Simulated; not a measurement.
# ReCr, a composed functional: a self-consistent calculation at fixed positions

Program: an electronic-structure code (development build), plane waves with its own PAW datasets. The system is an isolated atom, molecule or cluster in a periodic box.

## Input

Lengths are in Å, energies in eV and positions fractional. Keys for the starting density, mixing and convergence are left out.

```yaml
crystal:
  lattice:
    - [14.661001, 0.0, 0.0]
    - [0.0, 14.661001, 0.0]
    - [0.0, 0.0, 14.661001]
  atoms:
    - { symbol: Re, position: [0.5, 0.5, 0.358292268], spin: 5.0 }
    - { symbol: Cr, position: [0.5, 0.5, 0.641707732], spin: 6.0 }
kpoints:
  mp_grid: { grid: [1, 1, 1], shift: [0.0, 0.0, 0.0] }
magnetization:
  spin_polarized: true
scf:
  occupations: { method: fermi_dirac }
hamiltonian:
  pseudopotentials: { kind: paw }
  xc: { exchange: { rpw86: 0.5, slater: 0.5 }, correlation: lda }
basis:
  ecutwfc: 420
```

## Result

- Free energy: -14181.5587 eV per cell, -7090.7794 eV per atom (its zero depends on the PAW datasets)
- Energy extrapolated to zero smearing: -14181.5270 eV per cell
- Valence electrons: 29
- k-points at the start of the run: 1
- Spin: collinear
- Total spin moment of the cell: about 1.0 μB

Electrons near each atom are the smooth valence density's integral over a sphere (radii in Å: Re 1.40, Cr 1.40). The spheres may overlap, only waves up to 11 Å⁻¹ are summed, and the values aren't ionic charges. The spin moments are the program's own, from other spheres that don't overlap.

| Atom | Electrons | Spin moment, μB |
|---|---|---|
| Re 1 | 12.93 | -4.66 |
| Cr 2 | 12.73 | 5.34 |

Long-wave Fourier components of the smooth valence density, as its integral over the cell times exp(-iG·r), in electrons:

| h k l | d, Å | Re | Im |
|---|---|---|---|
| 0 0 1 | 14.661 | -17.8 | -0.77 |
| 0 1 0 | 14.661 | -28.2 | 0.00 |
| 1 0 0 | 14.661 | -28.2 | 0.00 |
| 0 1 1 | 10.367 | 17.3 | 0.63 |
| 0 1 -1 | 10.367 | 17.3 | -0.63 |
| 1 0 1 | 10.367 | 17.3 | 0.63 |
| 1 0 -1 | 10.367 | 17.3 | -0.63 |
| 1 1 0 | 10.367 | 27.5 | 0.00 |
| 1 -1 0 | 10.367 | 27.5 | 0.00 |
| 1 1 1 | 8.464 | -16.9 | -0.51 |
| 1 1 -1 | 8.464 | -16.9 | 0.51 |
| 1 -1 1 | 8.464 | -16.9 | -0.51 |
| 1 -1 -1 | 8.464 | -16.9 | 0.51 |
| 0 0 2 | 7.330 | -5.40 | 0.51 |

This state isn't known to be the ground state.
